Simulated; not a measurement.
# Mn2Bi4Te8, a composed functional: a self-consistent calculation at fixed positions

Program: an electronic-structure code (development build), plane waves with its own PAW datasets. The cell is a slab in vacuum. It was generated, and needn't be a real material.

## Input

Lengths are in Å, energies in eV and positions fractional. Keys for the starting density, mixing and convergence are left out.

```yaml
crystal:
  lattice:
    - [4.339072, 0.0, 0.0]
    - [2.206802, -3.81223, 0.0]
    - [0.0, 0.0, 41.07921317]
  atoms:
    - { symbol: Mn, position: [0.851034, 0.784731, 0.3249602] }
    - { symbol: Mn, position: [0.545772, 0.563142, 0.66062529] }
    - { symbol: Bi, position: [0.239532, 0.11545, 0.41931756] }
    - { symbol: Bi, position: [0.916785, 0.816054, 0.75175443] }
    - { symbol: Bi, position: [0.469713, 0.525032, 0.24147535] }
    - { symbol: Bi, position: [0.197606, 0.14956, 0.56720922] }
    - { symbol: Te, position: [0.920474, 0.833161, 0.47200954] }
    - { symbol: Te, position: [0.524267, 0.491122, 0.7930827] }
    - { symbol: Te, position: [0.822309, 0.813973, 0.2069173] }
    - { symbol: Te, position: [0.549732, 0.500699, 0.53090119] }
    - { symbol: Te, position: [0.160129, 0.155996, 0.2886559] }
    - { symbol: Te, position: [0.830837, 0.914503, 0.62465811] }
    - { symbol: Te, position: [0.580696, 0.474187, 0.37299053] }
    - { symbol: Te, position: [0.247838, 0.123263, 0.70173785] }
kpoints:
  mp_grid: { grid: [5, 5, 1], shift: [0.0, 0.5, 0.0] }
magnetization:
  spin_polarized: false
scf:
  occupations: { method: fermi_dirac }
  lower_state_search: "off"
hamiltonian:
  pseudopotentials: { kind: paw }
  xc: { exchange: { rpbe: 0.59, slater: 0.41 }, correlation: lda }
efield:
  axis: 3
  dipole_correction: true
basis:
  ecutwfc: 420
```

## Result

- Free energy: -112789.4527 eV per cell, -8056.3895 eV per atom (its zero depends on the PAW datasets)
- Energy extrapolated to zero smearing: -112789.1114 eV per cell
- Valence electrons: 218
- k-points at the start of the run: 13
- Spin: not polarised

Electrons near each atom are the smooth valence density's integral over a sphere (radii in Å: Mn 1.40, Bi 1.40, Te 1.40). The spheres may overlap, only waves up to 11 Å⁻¹ are summed, and the values aren't ionic charges.

| Atom | Electrons |
|---|---|
| Mn 1 | 13.93 |
| Mn 2 | 14.01 |
| Bi 3 | 12.67 |
| Bi 4 | 12.73 |
| Bi 5 | 12.84 |
| Bi 6 | 12.80 |
| Te 7 | 14.02 |
| Te 8 | 14.10 |
| Te 9 | 14.19 |
| Te 10 | 14.13 |
| Te 11 | 14.13 |
| Te 12 | 14.07 |
| Te 13 | 14.08 |
| Te 14 | 14.11 |

Long-wave Fourier components of the smooth valence density, as its integral over the cell times exp(-iG·r), in electrons:

| h k l | d, Å | Re | Im |
|---|---|---|---|
| 0 0 1 | 41.079 | -94.3 | -1.92 |
| 0 0 2 | 20.540 | -51.8 | -3.30 |
| 0 0 3 | 13.693 | 17.3 | 6.39 |
| 0 0 4 | 10.270 | 26.4 | -1.43 |
| 0 0 5 | 8.216 | 10.4 | -1.93 |
| 0 0 6 | 6.846 | -5.03 | -2.02 |
| 0 0 7 | 5.869 | -21.7 | 7.18 |
| 0 0 8 | 5.135 | -10.4 | -9.87 |
| 0 0 9 | 4.564 | 26.0 | 9.60 |
| 0 0 10 | 4.108 | 4.39 | -2.22 |
| 0 1 0 | 3.812 | -0.57 | 18.4 |
| 0 1 1 | 3.796 | -2.31 | -0.80 |
| 0 1 -1 | 3.796 | -11.2 | 1.07 |
| 1 1 0 | 3.787 | 11.1 | -0.11 |

This state isn't known to be the ground state.
